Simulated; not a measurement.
# PrO2, PBEsol +U with spin-orbit coupling: a self-consistent calculation at fixed positions

Program: an electronic-structure code (development build), plane waves with its own PAW datasets. The cell is a known structure type with other elements put in, at an estimated volume. It was generated, and needn't be a real material.

## Input

Lengths are in Å, energies in eV and positions fractional. Keys for the starting density, mixing and convergence are left out.

```yaml
crystal:
  lattice:
    - [0.0, 2.66525582, 2.66525582]
    - [2.66525582, 0.0, 2.66525582]
    - [2.66525582, 2.66525582, 0.0]
  atoms:
    - { symbol: Pr, position: [0.0, 0.0, 0.0] }
    - { symbol: O, position: [0.25, 0.25, 0.25] }
    - { symbol: O, position: [0.75, 0.75, 0.75] }
kpoints:
  mp_grid: { grid: [6, 6, 6], shift: [0.0, 0.0, 0.0] }
magnetization:
  noncollinear: true
  spin_orbit: true
scf:
  occupations: { method: fermi_dirac }
hamiltonian:
  pseudopotentials: { kind: paw_fr }
  xc: pbesol
  hubbard:
    projectors: all-electron-ortho-atomic
    sites: [{ species: Pr, l: f, u_eff: 3.32 }]
    double_counting: amf
basis:
  ecutwfc: 420
```

## Result

- Free energy: -7975.0701 eV per cell, -2658.3567 eV per atom (its zero depends on the PAW datasets)
- Energy extrapolated to zero smearing: -7975.0273 eV per cell
- Valence electrons: 25
- k-points at the start of the run: 112 (the crystal's symmetry wasn't imposed)
- Spin: spinor wavefunctions, with every site's spin moment under 0.01 μB

Electrons near each atom are the smooth valence density's integral over a sphere (radii in Å: Pr 1.40, O 0.95). The spheres may overlap, only waves up to 11 Å⁻¹ are summed, and the values aren't ionic charges.

| Atom | Electrons |
|---|---|
| Pr 1 | 10.66 |
| O 2 | 5.68 |
| O 3 | 5.68 |

Eigenvalues of the Hubbard occupation matrices (spin and orbital together):

- Pr 1 4f: 0.04 0.04 0.04 0.04 0.04 0.04 0.05 0.05 0.07 0.07 0.15 0.15 0.64 0.64

Long-wave Fourier components of the smooth valence density, as its integral over the cell times exp(-iG·r), in electrons:

| h k l | d, Å | Re | Im |
|---|---|---|---|
| 0 0 1 | 3.078 | 5.81 | 0.00 |
| 0 1 0 | 3.078 | 5.80 | 0.00 |
| 1 0 0 | 3.078 | 5.80 | 0.00 |
| 1 1 1 | 3.078 | 5.80 | 0.00 |
| 0 1 1 | 2.665 | -3.66 | 0.00 |
| 1 0 1 | 2.665 | -3.66 | 0.00 |
| 1 1 0 | 2.665 | -3.66 | 0.00 |
| 1 2 1 | 1.885 | 7.41 | 0.00 |
| 2 1 1 | 1.885 | 7.41 | 0.00 |
| 0 1 -1 | 1.885 | 7.41 | 0.00 |
| 1 0 -1 | 1.885 | 7.41 | 0.00 |
| 1 1 2 | 1.885 | 7.41 | 0.00 |
| 1 -1 0 | 1.885 | 7.41 | 0.00 |
| 0 1 2 | 1.607 | 0.84 | 0.00 |

A later search on this cell and these settings reached a lower state, so the state above isn't the ground state. An open f shell has many self-consistent states, and a run often ends in a higher one.
